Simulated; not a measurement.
# Cr4Cl8, a composed functional: a self-consistent calculation at fixed positions

Program: an electronic-structure code (development build), plane waves with its own PAW datasets. The cell is disordered. It was generated, and needn't be a real material.

## Input

Lengths are in Å, energies in eV and positions fractional. Keys for the starting density, mixing and convergence are left out.

```yaml
crystal:
  lattice:
    - [7.111663, 0.780723, 0.299183]
    - [-1.135901, 6.492308, 0.025911]
    - [0.320703, 0.833207, 6.237307]
  atoms:
    - { symbol: Cr, position: [0.844401, 0.091594, 0.542889] }
    - { symbol: Cr, position: [0.867895, 0.386021, 0.081903] }
    - { symbol: Cr, position: [0.494153, 0.09895, 0.259044] }
    - { symbol: Cr, position: [0.319418, 0.448489, 0.95371] }
    - { symbol: Cl, position: [0.74035, 0.862343, 0.983876] }
    - { symbol: Cl, position: [0.25418, 0.144341, 0.662636] }
    - { symbol: Cl, position: [0.15784, 0.836035, 0.448118] }
    - { symbol: Cl, position: [0.232111, 0.869188, 0.019362] }
    - { symbol: Cl, position: [0.488998, 0.827984, 0.677964] }
    - { symbol: Cl, position: [0.382696, 0.505379, 0.398379] }
    - { symbol: Cl, position: [0.041463, 0.46848, 0.632095] }
    - { symbol: Cl, position: [0.666616, 0.474742, 0.645579] }
kpoints:
  mp_grid: { grid: [3, 3, 3], shift: [0.0, 0.0, 0.5] }
magnetization:
  spin_polarized: false
scf:
  occupations: { method: cold, width: 0.0178 }
  lower_state_search: "off"
hamiltonian:
  pseudopotentials: { kind: paw }
  xc: { exchange: b88, correlation: lda }
basis:
  ecutwfc: 420
```

## Result

- Free energy: -22434.6692 eV per cell, -1869.5558 eV per atom (its zero depends on the PAW datasets)
- Energy extrapolated to zero smearing: -22434.6687 eV per cell
- Valence electrons: 112
- k-points at the start of the run: 14
- Spin: not polarised

Electrons near each atom are the smooth valence density's integral over a sphere (radii in Å: Cr 1.40, Cl 1.28). The spheres may overlap, only waves up to 11 Å⁻¹ are summed, and the values aren't ionic charges.

| Atom | Electrons |
|---|---|
| Cr 1 | 12.51 |
| Cr 2 | 12.53 |
| Cr 3 | 12.54 |
| Cr 4 | 12.53 |
| Cl 5 | 6.13 |
| Cl 6 | 6.15 |
| Cl 7 | 6.15 |
| Cl 8 | 6.11 |
| Cl 9 | 6.16 |
| Cl 10 | 6.13 |
| Cl 11 | 6.14 |
| Cl 12 | 6.12 |

Long-wave Fourier components of the smooth valence density, as the integral over the cell of the density times exp(-iG·r), in electrons:

| h k l | d, Å | Re | Im |
|---|---|---|---|
| 1 0 0 | 7.098 | -6.78 | -4.18 |
| 0 1 0 | 6.519 | -0.76 | -13.4 |
| 0 0 1 | 6.209 | -1.92 | 2.30 |
| 1 -1 0 | 5.000 | -12.3 | 8.68 |
| 1 0 1 | 4.966 | -0.48 | 2.53 |
| 0 1 1 | 4.829 | -20.5 | -5.22 |
| 1 1 0 | 4.625 | 3.06 | 2.78 |
| 1 0 -1 | 4.427 | -3.82 | -9.64 |
| 0 1 -1 | 4.224 | -9.62 | 7.10 |
| 1 1 1 | 4.053 | -4.51 | 0.57 |
| 1 -1 -1 | 3.934 | 10.1 | -15.6 |
| 1 -1 1 | 3.855 | -12.4 | 12.8 |
| 2 0 0 | 3.549 | -9.31 | 21.8 |
| 1 1 -1 | 3.440 | -16.2 | -2.35 |

This state isn't known to be the ground state. Spin polarisation was switched off, and a magnetic state may lie much lower.
